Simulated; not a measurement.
# Pu2N2, PBE +U: a self-consistent calculation at fixed positions

Program: an electronic-structure code (development build), plane waves with its own PAW datasets. The cell is a known structure type with other elements put in, at an estimated volume. It was generated, and needn't be a real material.

## Input

Lengths are in Å, energies in eV and positions fractional. Keys for the starting density, mixing and convergence are left out.

```yaml
crystal:
  lattice:
    - [4.96068645, 2.48034322, 2.48034322]
    - [2.48034322, 4.96068645, 2.48034322]
    - [2.48034322, 2.48034322, 4.96068645]
  atoms:
    - { symbol: Pu, position: [0.0, 0.0, 0.0], spin: 5.0 }
    - { symbol: Pu, position: [0.5, 0.5, 0.5], spin: 5.0 }
    - { symbol: "N", position: [0.25, 0.25, 0.25] }
    - { symbol: "N", position: [0.75, 0.75, 0.75] }
kpoints:
  mp_grid: { grid: [6, 6, 6], shift: [0.5, 0.5, 0.5] }
magnetization:
  spin_polarized: true
scf:
  occupations: { method: fermi_dirac, width: 0.079 }
hamiltonian:
  pseudopotentials: { kind: paw }
  xc: pbe
  hubbard:
    sites: [{ species: Pu, l: f, u_eff: 4.47 }]
    projectors: all-electron-ortho-atomic
basis:
  ecutwfc: 420
```

## Result

- Free energy: -30913.3846 eV per cell, -7728.3461 eV per atom (its zero depends on the PAW datasets)
- Energy extrapolated to zero smearing: -30913.3804 eV per cell
- Valence electrons: 42
- k-points at the start of the run: 108 (the crystal's symmetry wasn't imposed)
- Spin: collinear
- Total spin moment of the cell: about 9.9 μB

Electrons near each atom are the smooth valence density's integral over a sphere (radii in Å: Pu 1.40, N 1.02). The spheres may overlap, only waves up to 11 Å⁻¹ are summed, and the values aren't ionic charges. The spin moments are the program's own, from other spheres that don't overlap.

| Atom | Electrons | Spin moment, μB |
|---|---|---|
| Pu 1 | 13.38 | 4.43 |
| Pu 2 | 13.38 | 4.43 |
| N 3 | 4.88 | -0.21 |
| N 4 | 4.88 | -0.21 |

Long-wave Fourier components of the smooth valence density, as the integral over the cell of the density times exp(-iG·r), in electrons:

| h k l | d, Å | Re | Im |
|---|---|---|---|
| 1 0 1 | 2.864 | 7.31 | 0.00 |
| 1 1 0 | 2.864 | 7.31 | 0.00 |
| 0 1 1 | 2.864 | 7.31 | 0.00 |
| 2 2 2 | 2.864 | 7.31 | 0.00 |
| 1 1 2 | 2.480 | 17.0 | 0.00 |
| 2 1 1 | 2.480 | 17.0 | 0.00 |
| 1 2 1 | 2.480 | 17.0 | 0.00 |
| 0 1 -1 | 1.754 | 7.68 | 0.00 |
| 1 0 -1 | 1.754 | 7.68 | 0.00 |
| 1 -1 0 | 1.754 | 7.77 | 0.00 |
| 2 3 3 | 1.754 | 7.68 | 0.00 |
| 3 2 3 | 1.754 | 7.68 | 0.00 |
| 3 3 2 | 1.754 | 7.79 | 0.00 |
| 0 0 2 | 1.496 | 0.25 | 0.00 |

This state isn't known to be the ground state. An open f shell has many self-consistent states, and a run often ends in a higher one.
